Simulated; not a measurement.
# YbGe2Al2, r2SCAN: a self-consistent calculation at fixed positions

Program: an electronic-structure code (development build), plane waves with its own PAW datasets. The cell matches entry 8101261 of the Crystallography Open Database, at 1.007 times its volume per atom.

## Input

Lengths are in Å, energies in eV and positions fractional. Keys for the starting density, mixing and convergence are left out.

```yaml
crystal:
  lattice:
    - [2.094358, 3.627531, 0.0]
    - [-2.094358, 3.627531, 0.0]
    - [0.0, 0.0, 7.071571]
  atoms:
    - { symbol: Yb, position: [0.0, 0.0, 0.0] }
    - { symbol: Ge, position: [0.3333, 0.3334, 0.74154] }
    - { symbol: Ge, position: [0.6667, 0.6666, 0.25846] }
    - { symbol: Al, position: [0.3333, 0.3334, 0.368] }
    - { symbol: Al, position: [0.6667, 0.6666, 0.632] }
kpoints:
  mp_grid: { grid: [5, 5, 3], shift: [0.0, 0.0, 0.5] }
magnetization:
  spin_polarized: false
scf:
  occupations: { method: fermi_dirac }
  lower_state_search: standard
hamiltonian:
  pseudopotentials: { kind: paw }
  xc: r2scan
basis:
  ecutwfc: 500
```

## Result

- Free energy: -23494.9538 eV per cell, -4698.9908 eV per atom (its zero depends on the PAW datasets)
- Energy extrapolated to zero smearing: -23494.8985 eV per cell
- Valence electrons: 58
- k-points at the start of the run: 24
- Spin: not polarised

Electrons near each atom are the smooth valence density's integral over a sphere (radii in Å: Yb 1.40, Ge 1.40, Al 1.40). The spheres may overlap, only waves up to 11 Å⁻¹ are summed, and the values aren't ionic charges.

| Atom | Electrons |
|---|---|
| Yb 1 | 22.00 |
| Ge 2 | 13.28 |
| Ge 3 | 13.28 |
| Al 4 | 2.11 |
| Al 5 | 2.11 |

Long-wave Fourier components of the smooth valence density, as its integral over the cell times exp(-iG·r), in electrons:

| h k l | d, Å | Re | Im |
|---|---|---|---|
| 0 0 1 | 7.072 | 17.6 | 0.00 |
| 0 1 0 | 3.627 | 6.43 | 0.00 |
| 1 0 0 | 3.627 | 6.44 | 0.00 |
| 1 1 0 | 3.627 | 6.44 | 0.00 |
| 0 0 2 | 3.536 | -3.44 | 0.00 |
| 0 1 1 | 3.228 | 34.9 | 0.00 |
| 0 1 -1 | 3.228 | 1.32 | 0.00 |
| 1 0 1 | 3.228 | 34.9 | 0.00 |
| 1 0 -1 | 3.228 | 1.31 | 0.00 |
| 1 1 1 | 3.228 | 1.31 | 0.00 |
| 1 1 -1 | 3.228 | 34.9 | 0.00 |
| 0 1 2 | 2.532 | 22.0 | 0.00 |
| 0 1 -2 | 2.532 | 24.8 | 0.00 |
| 1 0 2 | 2.532 | 22.0 | 0.00 |

This state isn't known to be the ground state.
